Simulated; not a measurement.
# Fe6Ge6Mg, r2SCAN: a self-consistent calculation at fixed positions

Program: an electronic-structure code (development build), plane waves with its own PAW datasets. The cell is strained, with displaced atoms. It was generated, and needn't be a real material.

## Input

Lengths are in Å, energies in eV and positions fractional. Keys for the starting density, mixing and convergence are left out.

```yaml
crystal:
  lattice:
    - [2.593992, 4.568862, 0.013913]
    - [-2.458163, 4.490441, -0.034347]
    - [0.076624, -0.018732, 8.26198]
  atoms:
    - { symbol: Fe, position: [0.495009, 0.512821, 0.247209] }
    - { symbol: Fe, position: [0.480278, 0.02344, 0.25302] }
    - { symbol: Fe, position: [0.037935, 0.462051, 0.250872] }
    - { symbol: Fe, position: [0.021604, 0.510673, 0.730686] }
    - { symbol: Fe, position: [0.505331, 0.983609, 0.725451] }
    - { symbol: Fe, position: [0.561465, 0.456967, 0.765337] }
    - { symbol: Ge, position: [0.30981, 0.363552, 0.010591] }
    - { symbol: Ge, position: [0.75574, 0.562095, 0.039936] }
    - { symbol: Mg, position: [0.013731, 0.994553, 0.007829] }
    - { symbol: Ge, position: [0.104295, 0.931884, 0.309757] }
    - { symbol: Ge, position: [0.011823, 0.994671, 0.635214] }
    - { symbol: Ge, position: [0.300792, 0.375658, 0.493546] }
    - { symbol: Ge, position: [0.683131, 0.64351, 0.472596] }
kpoints:
  mp_grid: { grid: [4, 4, 2], shift: [0.0, 0.0, 0.5] }
magnetization:
  spin_polarized: false
scf:
  occupations: { method: fermi_dirac }
  lower_state_search: "off"
hamiltonian:
  pseudopotentials: { kind: paw }
  xc: r2scan
basis:
  ecutwfc: 500
```

## Result

- Free energy: -54651.8246 eV per cell, -4203.9865 eV per atom (its zero depends on the PAW datasets)
- Energy extrapolated to zero smearing: -54651.5105 eV per cell
- Valence electrons: 190
- k-points at the start of the run: 16
- Spin: not polarised

Electrons near each atom are the smooth valence density's integral over a sphere (radii in Å: Fe 1.40, Ge 1.40, Mg 1.40). The spheres may overlap, only waves up to 11 Å⁻¹ are summed, and the values aren't ionic charges.

| Atom | Electrons |
|---|---|
| Fe 1 | 16.45 |
| Fe 2 | 16.14 |
| Fe 3 | 16.48 |
| Fe 4 | 15.82 |
| Fe 5 | 15.65 |
| Fe 6 | 15.66 |
| Ge 7 | 13.24 |
| Ge 8 | 13.37 |
| Mg 9 | 8.99 |
| Ge 10 | 13.39 |
| Ge 11 | 12.92 |
| Ge 12 | 13.19 |
| Ge 13 | 13.14 |

Long-wave Fourier components of the smooth valence density, as the integral over the cell of the density times exp(-iG·r), in electrons:

| h k l | d, Å | Re | Im |
|---|---|---|---|
| 0 0 1 | 8.261 | -7.26 | -10.1 |
| 1 1 0 | 4.528 | -16.7 | -3.86 |
| 1 0 0 | 4.469 | -9.92 | -9.83 |
| 0 1 0 | 4.354 | -29.6 | -3.38 |
| 0 0 2 | 4.130 | -37.4 | -11.0 |
| 1 1 -1 | 3.979 | 8.13 | -0.63 |
| 1 1 1 | 3.962 | -3.31 | 1.09 |
| 1 0 1 | 3.954 | -10.3 | 6.10 |
| 1 0 -1 | 3.907 | 11.8 | 1.90 |
| 0 1 -1 | 3.882 | -10.7 | -10.5 |
| 0 1 1 | 3.822 | -4.70 | -3.94 |
| 1 1 -2 | 3.059 | 3.87 | -1.56 |
| 1 0 2 | 3.055 | 15.8 | -3.55 |
| 1 1 2 | 3.044 | 5.23 | 7.11 |

This state isn't known to be the ground state. Spin polarisation was switched off, and a magnetic state may lie much lower.
